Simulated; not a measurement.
# Au4Cr2, a composed functional: a self-consistent calculation at fixed positions

Program: an electronic-structure code (development build), plane waves with its own PAW datasets. The cell is a known structure type with other elements put in, at an estimated volume. It was generated, and needn't be a real material.

## Input

Lengths are in Å, energies in eV and positions fractional. Keys for the starting density, mixing and convergence are left out.

```yaml
crystal:
  lattice:
    - [0.0, 3.62774, 3.62774]
    - [3.62774, 0.0, 3.62774]
    - [3.62774, 3.62774, 0.0]
  atoms:
    - { symbol: Au, position: [0.625, 0.625, 0.625] }
    - { symbol: Au, position: [0.125, 0.625, 0.625] }
    - { symbol: Au, position: [0.625, 0.625, 0.125] }
    - { symbol: Au, position: [0.625, 0.125, 0.625] }
    - { symbol: Cr, position: [0.0, 0.0, 0.0] }
    - { symbol: Cr, position: [0.25, 0.25, 0.25] }
kpoints:
  mp_grid: { grid: [3, 3, 3], shift: [0, 0, 0] }
magnetization:
  spin_polarized: false
scf:
  occupations: { method: fermi_dirac }
hamiltonian:
  pseudopotentials: { kind: paw }
  xc: { exchange: pbesol, correlation: pbesol, exx: { coeff: 0.14 } }
basis:
  ecutwfc: 420
```

## Result

The hybrid ran on the mesh above. Its free energy and density were then corrected to a 4×4×4 mesh, by adding the change that a PBEsol run showed between the two meshes.

- Free energy: -58815.3306 eV per cell, -9802.5551 eV per atom (its zero depends on the PAW datasets)
- Valence electrons: 104
- k-points at the start of the run: 4
- Spin: not polarised

Electrons near each atom are the smooth valence density's integral over a sphere (radii in Å: Au 1.40, Cr 1.40). The spheres may overlap, only waves up to 11 Å⁻¹ are summed, and the values aren't ionic charges.

| Atom | Electrons |
|---|---|
| Au 1 | 18.33 |
| Au 2 | 18.33 |
| Au 3 | 18.33 |
| Au 4 | 18.33 |
| Cr 5 | 12.91 |
| Cr 6 | 12.91 |

Long-wave Fourier components of the smooth valence density, as its integral over the cell times exp(-iG·r), in electrons:

| h k l | d, Å | Re | Im |
|---|---|---|---|
| 0 1 0 | 4.189 | -9.54 | 9.54 |
| 1 0 0 | 4.189 | -9.54 | 9.54 |
| 0 0 1 | 4.189 | -9.54 | 9.54 |
| 1 1 1 | 4.189 | -9.54 | -9.54 |
| 1 -1 0 | 2.565 | 16.5 | 0.00 |
| 0 1 -1 | 2.565 | 16.5 | 0.00 |
| 1 0 -1 | 2.565 | 16.5 | 0.00 |
| 1 2 1 | 2.565 | 16.5 | 0.00 |
| 2 1 1 | 2.565 | 16.5 | 0.00 |
| 1 1 2 | 2.565 | 16.5 | 0.00 |
| 1 2 0 | 2.188 | 18.6 | 18.6 |
| 1 -1 1 | 2.188 | 18.6 | -18.6 |
| 1 -1 -1 | 2.188 | 18.6 | 18.6 |
| 2 1 0 | 2.188 | 18.6 | 18.6 |

This state isn't known to be the ground state.
